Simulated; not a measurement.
# Ga4ErV2, r2SCAN: a self-consistent calculation at fixed positions

Program: an electronic-structure code (development build), plane waves with its own PAW datasets. The cell is strained, with displaced atoms. It was generated, and needn't be a real material.

## Input

Lengths are in Å, energies in eV and positions fractional. Keys for the starting density, mixing and convergence are left out.

```yaml
crystal:
  lattice:
    - [-0.058837, -0.137406, 5.326055]
    - [3.368066, -3.483247, 2.712423]
    - [3.277235, 3.333578, -2.786405]
  atoms:
    - { symbol: Ga, position: [0.305727, 0.007958, 0.592554], spin: 0.0 }
    - { symbol: Ga, position: [0.278772, 0.404788, 0.992827], spin: 0.0 }
    - { symbol: Ga, position: [0.693974, 0.991884, 0.397763], spin: 0.0 }
    - { symbol: Ga, position: [0.695825, 0.597496, 0.991484], spin: 0.0 }
    - { symbol: Er, position: [0.005597, 0.995503, 0.000341], spin: 3.0 }
    - { symbol: V, position: [0.763449, 0.504206, 0.505758], spin: 2.0 }
    - { symbol: V, position: [0.246502, 0.506262, 0.505694], spin: 2.0 }
kpoints:
  mp_grid: { grid: [5, 4, 4], shift: [0.0, 0.5, 0.5] }
magnetization:
  spin_polarized: true
scf:
  occupations: { method: fermi_dirac }
hamiltonian:
  pseudopotentials: { kind: paw }
  xc: r2scan
basis:
  ecutwfc: 500
```

## Result

- Free energy: -33097.7273 eV per cell, -4728.2468 eV per atom (its zero depends on the PAW datasets)
- Energy extrapolated to zero smearing: -33097.6491 eV per cell
- Valence electrons: 100
- k-points at the start of the run: 40
- Spin: collinear
- Total spin moment of the cell: about 3.2 μB

Electrons near each atom are the smooth valence density's integral over a sphere (radii in Å: Ga 1.40, Er 1.40, V 1.40). The spheres may overlap, only waves up to 11 Å⁻¹ are summed, and the values aren't ionic charges. The spin moments are the program's own, from other spheres that don't overlap.

| Atom | Electrons | Spin moment, μB |
|---|---|---|
| Ga 1 | 12.26 | 0.00 |
| Ga 2 | 12.29 | 0.00 |
| Ga 3 | 12.24 | 0.00 |
| Ga 4 | 12.28 | -0.01 |
| Er 5 | 19.89 | 2.94 |
| V 6 | 12.14 | -1.06 |
| V 7 | 12.12 | 1.20 |

Long-wave Fourier components of the smooth valence density, as its integral over the cell times exp(-iG·r), in electrons:

| h k l | d, Å | Re | Im |
|---|---|---|---|
| 0 1 0 | 4.816 | 0.51 | 1.38 |
| 0 0 1 | 4.600 | 0.64 | 1.27 |
| 1 1 -1 | 4.269 | 6.60 | -0.14 |
| 1 0 -1 | 4.201 | 5.33 | -0.59 |
| 1 1 0 | 4.104 | 0.82 | -0.60 |
| 1 0 0 | 4.056 | 5.51 | -1.07 |
| 0 1 -1 | 3.334 | 1.18 | 1.92 |
| 0 1 1 | 3.319 | 2.13 | -1.99 |
| 1 2 -1 | 2.679 | 23.8 | 0.67 |
| 2 1 -1 | 2.660 | 32.0 | 1.65 |
| 1 2 0 | 2.633 | 19.9 | 1.10 |
| 1 -1 -1 | 2.629 | 21.5 | -0.14 |
| 1 1 -2 | 2.627 | 18.8 | -0.61 |
| 1 0 -2 | 2.608 | 22.3 | -1.07 |

This state isn't known to be the ground state. An open f shell has many self-consistent states, and a run often ends in a higher one.
